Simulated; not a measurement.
# Re2S4, PBE: a self-consistent calculation at fixed positions

Program: an electronic-structure code (development build), plane waves with its own PAW datasets. The cell is a known structure type with other elements put in, at an estimated volume. It was generated, and needn't be a real material.

## Input

Lengths are in Å, energies in eV and positions fractional. Keys for the starting density, mixing and convergence are left out.

```yaml
crystal:
  lattice:
    - [1.55995852, 2.70192647, 0.0]
    - [-1.55995852, 2.70192647, 0.0]
    - [0.0, 0.0, 12.1929298]
  atoms:
    - { symbol: Re, position: [0.33333, 0.33334, 0.25], spin: 2, spin_axis: [-0.33321, -0.44463, -0.83143] }
    - { symbol: Re, position: [0.66666, 0.66667, 0.75], spin: 2, spin_axis: [-0.02354, 0.94319, -0.33142] }
    - { symbol: S, position: [0.33333, 0.33334, 0.6225] }
    - { symbol: S, position: [0.66666, 0.66667, 0.1225] }
    - { symbol: S, position: [0.33333, 0.33334, 0.8775] }
    - { symbol: S, position: [0.66667, 0.66667, 0.3775] }
kpoints:
  mp_grid: { grid: [7, 7, 2], shift: [0.0, 0.0, 0.0] }
magnetization:
  noncollinear: true
  spin_orbit: false
scf:
  occupations: { method: fermi_dirac, width: 0.1219 }
hamiltonian:
  pseudopotentials: { kind: paw }
  xc: pbe
basis:
  ecutwfc: 420
```

## Result

- Free energy: -25345.9220 eV per cell, -4224.3203 eV per atom (its zero depends on the PAW datasets)
- Energy extrapolated to zero smearing: -25345.7973 eV per cell
- Valence electrons: 54
- k-points at the start of the run: 16
- Spin: spinor wavefunctions, with every site's spin moment under 0.01 μB

Electrons near each atom are the smooth valence density's integral over a sphere (radii in Å: Re 1.40, S 1.32). The spheres may overlap, only waves up to 11 Å⁻¹ are summed, and the values aren't ionic charges.

| Atom | Electrons |
|---|---|
| Re 1 | 13.99 |
| Re 2 | 13.99 |
| S 3 | 5.55 |
| S 4 | 5.55 |
| S 5 | 5.55 |
| S 6 | 5.55 |

Long-wave Fourier components of the smooth valence density, as its integral over the cell times exp(-iG·r), in electrons:

| h k l | d, Å | Re | Im |
|---|---|---|---|
| 0 0 2 | 6.096 | -24.8 | 0.00 |
| 0 0 4 | 3.048 | 6.22 | 0.00 |
| 0 1 0 | 2.702 | -11.6 | 0.00 |
| 1 0 0 | 2.702 | -11.6 | 0.00 |
| 1 1 0 | 2.702 | -11.6 | 0.00 |
| 0 1 1 | 2.638 | -7.34 | 0.00 |
| 0 1 -1 | 2.638 | 7.34 | 0.00 |
| 1 0 1 | 2.638 | -7.34 | 0.00 |
| 1 0 -1 | 2.638 | 7.34 | 0.00 |
| 1 1 1 | 2.638 | 7.34 | 0.00 |
| 1 1 -1 | 2.638 | -7.34 | 0.00 |
| 0 1 2 | 2.470 | 6.32 | 0.00 |
| 0 1 -2 | 2.470 | 6.32 | 0.00 |
| 1 0 2 | 2.470 | 6.32 | 0.00 |

This state isn't known to be the ground state.
